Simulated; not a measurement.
# Na4Mg2Sn2, PBE: a self-consistent calculation at fixed positions

Program: an electronic-structure code (development build), plane waves with its own PAW datasets. The cell is disordered. It was generated, and needn't be a real material.

## Input

Lengths are in Å, energies in eV and positions fractional. Keys for the starting density, mixing and convergence are left out.

```yaml
crystal:
  lattice:
    - [5.346782, -0.262561, -1.205193]
    - [0.047563, 7.137043, 0.781803]
    - [0.65615, -0.742932, 5.916775]
  atoms:
    - { symbol: Na, position: [0.248307, 0.149906, 0.780049] }
    - { symbol: Na, position: [0.787427, 0.195108, 0.078551] }
    - { symbol: Na, position: [0.777862, 0.380569, 0.580509] }
    - { symbol: Na, position: [0.699965, 0.78864, 0.314267] }
    - { symbol: Mg, position: [0.305951, 0.575388, 0.679336] }
    - { symbol: Mg, position: [0.168579, 0.637618, 0.139435] }
    - { symbol: Sn, position: [0.794022, 0.79467, 0.822624] }
    - { symbol: Sn, position: [0.303917, 0.079215, 0.284606] }
kpoints:
  mp_grid: { grid: [4, 3, 3], shift: [0.5, 0.5, 0.0] }
magnetization:
  spin_polarized: false
scf:
  occupations: { method: fermi_dirac }
  lower_state_search: "off"
hamiltonian:
  pseudopotentials: { kind: paw }
  xc: pbe
basis:
  ecutwfc: 420
```

## Result

- Free energy: -21840.9608 eV per cell, -2730.1201 eV per atom (its zero depends on the PAW datasets)
- Energy extrapolated to zero smearing: -21840.8964 eV per cell
- Valence electrons: 84
- k-points at the start of the run: 18
- Spin: not polarised

Electrons near each atom are the smooth valence density's integral over a sphere (radii in Å: Na 1.40, Mg 1.40, Sn 1.40). The spheres may overlap, only waves up to 11 Å⁻¹ are summed, and the values aren't ionic charges.

| Atom | Electrons |
|---|---|
| Na 1 | 8.31 |
| Na 2 | 8.30 |
| Na 3 | 8.27 |
| Na 4 | 8.35 |
| Mg 5 | 8.79 |
| Mg 6 | 8.78 |
| Sn 7 | 12.18 |
| Sn 8 | 12.15 |

Long-wave Fourier components of the smooth valence density, as its integral over the cell times exp(-iG·r), in electrons:

| h k l | d, Å | Re | Im |
|---|---|---|---|
| 0 1 0 | 7.163 | 4.07 | 5.10 |
| 0 0 1 | 5.965 | 2.93 | 0.80 |
| 1 0 0 | 5.445 | 1.41 | -0.41 |
| 0 1 -1 | 4.634 | 7.34 | 12.7 |
| 0 1 1 | 4.535 | 5.22 | -8.08 |
| 1 -1 0 | 4.482 | 3.68 | -1.57 |
| 1 0 -1 | 4.251 | 10.4 | -1.33 |
| 1 1 0 | 4.201 | -9.80 | 1.19 |
| 1 0 1 | 3.826 | 4.01 | 3.02 |
| 1 -1 -1 | 3.716 | 1.38 | -7.64 |
| 1 1 -1 | 3.598 | 4.58 | 9.09 |
| 0 2 0 | 3.582 | -13.0 | -17.4 |
| 1 -1 1 | 3.464 | -5.25 | 16.3 |
| 1 1 1 | 3.292 | -0.55 | 12.7 |

This state isn't known to be the ground state.
